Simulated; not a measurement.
# Au6Sb6K2, PBE: a self-consistent calculation at fixed positions

Program: an electronic-structure code (development build), plane waves with its own PAW datasets. The cell is a known structure type with other elements put in, then strained and with its atoms displaced. It was generated, and needn't be a real material.

## Input

Lengths are in Å, energies in eV and positions fractional. Keys for the starting density, mixing and convergence are left out.

```yaml
crystal:
  lattice:
    - [4.877058, 0.006303, -0.050155]
    - [0.010356, 7.821257, 0.100973]
    - [-0.099748, 0.122223, 9.683813]
  atoms:
    - { symbol: Au, position: [0.229989, 0.256115, 0.062597] }
    - { symbol: Au, position: [0.773301, 0.737187, 0.923033] }
    - { symbol: Au, position: [0.23713, 0.537575, 0.614384] }
    - { symbol: Au, position: [0.221166, 0.955787, 0.582254] }
    - { symbol: Au, position: [0.751572, 0.467702, 0.408343] }
    - { symbol: Au, position: [0.780638, 0.006295, 0.435293] }
    - { symbol: Sb, position: [0.254915, 0.263039, 0.404297] }
    - { symbol: Sb, position: [0.757897, 0.804133, 0.582418] }
    - { symbol: Sb, position: [0.272721, 0.545245, 0.894446] }
    - { symbol: Sb, position: [0.264817, 0.934928, 0.859495] }
    - { symbol: Sb, position: [0.753083, 0.452541, 0.109551] }
    - { symbol: Sb, position: [0.743878, 0.030888, 0.120746] }
    - { symbol: K, position: [0.261475, 0.735723, 0.246885] }
    - { symbol: K, position: [0.74407, 0.252588, 0.713761] }
kpoints:
  mp_grid: { grid: [4, 3, 2], shift: [0.0, 0.5, 0.5] }
magnetization:
  spin_polarized: false
scf:
  occupations: { method: fermi_dirac }
  lower_state_search: "off"
hamiltonian:
  pseudopotentials: { kind: paw }
  xc: pbe
basis:
  ecutwfc: 420
```

## Result

- Free energy: -120876.8456 eV per cell, -8634.0604 eV per atom (its zero depends on the PAW datasets)
- Energy extrapolated to zero smearing: -120876.7273 eV per cell
- Valence electrons: 222
- k-points at the start of the run: 12
- Spin: not polarised

Electrons near each atom are the smooth valence density's integral over a sphere (radii in Å: Au 1.40, Sb 1.40, K 1.40). The spheres may overlap, only waves up to 11 Å⁻¹ are summed, and the values aren't ionic charges.

| Atom | Electrons |
|---|---|
| Au 1 | 17.77 |
| Au 2 | 17.82 |
| Au 3 | 17.76 |
| Au 4 | 18.02 |
| Au 5 | 17.75 |
| Au 6 | 18.31 |
| Sb 7 | 12.95 |
| Sb 8 | 13.69 |
| Sb 9 | 13.09 |
| Sb 10 | 13.01 |
| Sb 11 | 13.00 |
| Sb 12 | 12.95 |
| K 13 | 7.84 |
| K 14 | 7.85 |

Long-wave Fourier components of the smooth valence density, as its integral over the cell times exp(-iG·r), in electrons:

| h k l | d, Å | Re | Im |
|---|---|---|---|
| 0 0 1 | 9.680 | -12.8 | 5.02 |
| 0 1 0 | 7.819 | 0.38 | 6.48 |
| 0 1 1 | 6.160 | -40.5 | 2.13 |
| 0 1 -1 | 6.008 | 19.4 | -3.98 |
| 1 0 0 | 4.876 | 7.91 | 0.14 |
| 0 0 2 | 4.840 | 47.7 | -4.31 |
| 1 0 -1 | 4.391 | -28.8 | -4.05 |
| 1 0 1 | 4.319 | 19.6 | -3.45 |
| 0 1 2 | 4.163 | -3.68 | -7.04 |
| 1 1 0 | 4.143 | -10.1 | 6.44 |
| 1 -1 0 | 4.132 | 18.0 | 4.50 |
| 0 1 -2 | 4.069 | 13.0 | 4.45 |
| 0 2 0 | 3.910 | 27.6 | 15.9 |
| 1 -1 -1 | 3.844 | 4.95 | 3.00 |

This state isn't known to be the ground state.
